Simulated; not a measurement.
# BiSe2, PBE with spin-orbit coupling: a self-consistent calculation at fixed positions

Program: an electronic-structure code (development build), plane waves with its own PAW datasets. The cell is a known structure type with other elements put in, at an estimated volume. It was generated, and needn't be a real material.

## Input

Lengths are in Å, energies in eV and positions fractional. Keys for the starting density, mixing and convergence are left out.

```yaml
crystal:
  lattice:
    - [4.260409, 0.0, 0.0]
    - [-2.130205, 3.689624, 0.0]
    - [0.0, 0.0, 6.679286]
  atoms:
    - { symbol: Bi, position: [0.0, 0.0, 0.0] }
    - { symbol: Se, position: [0.33333, 0.66667, 0.265] }
    - { symbol: Se, position: [0.66667, 0.33333, 0.735] }
kpoints:
  mp_grid: { grid: [5, 5, 3], shift: [0.0, 0.0, 0.5] }
magnetization:
  noncollinear: true
  spin_orbit: true
scf:
  occupations: { method: fermi_dirac }
hamiltonian:
  pseudopotentials: { kind: paw_fr }
  xc: pbe
basis:
  ecutwfc: 420
```

## Result

- Free energy: -23376.8662 eV per cell, -7792.2887 eV per atom (its zero depends on the PAW datasets)
- Energy extrapolated to zero smearing: -23376.8009 eV per cell
- Valence electrons: 47
- k-points at the start of the run: 12
- Spin: spinor wavefunctions, with every site's spin moment under 0.01 μB

Electrons near each atom are the smooth valence density's integral over a sphere (radii in Å: Bi 1.40, Se 1.40). The spheres may overlap, only waves up to 11 Å⁻¹ are summed, and the values aren't ionic charges.

| Atom | Electrons |
|---|---|
| Bi 1 | 12.62 |
| Se 2 | 14.74 |
| Se 3 | 14.74 |

Long-wave Fourier components of the smooth valence density, as its integral over the cell times exp(-iG·r), in electrons:

| h k l | d, Å | Re | Im |
|---|---|---|---|
| 0 0 1 | 6.679 | 9.99 | 0.00 |
| 0 1 0 | 3.690 | -2.73 | 0.00 |
| 1 0 0 | 3.690 | -2.73 | 0.00 |
| 1 -1 0 | 3.690 | -2.73 | 0.00 |
| 0 0 2 | 3.340 | -14.0 | 0.00 |
| 0 1 1 | 3.230 | 29.1 | 0.00 |
| 0 1 -1 | 3.230 | -10.1 | 0.00 |
| 1 0 1 | 3.230 | -10.1 | 0.00 |
| 1 0 -1 | 3.230 | 29.1 | 0.00 |
| 1 -1 1 | 3.230 | 29.1 | 0.00 |
| 1 -1 -1 | 3.230 | -10.1 | 0.00 |
| 0 1 2 | 2.476 | 12.5 | 0.00 |
| 0 1 -2 | 2.476 | 18.5 | 0.00 |
| 1 0 2 | 2.476 | 18.5 | 0.00 |

This state isn't known to be the ground state.
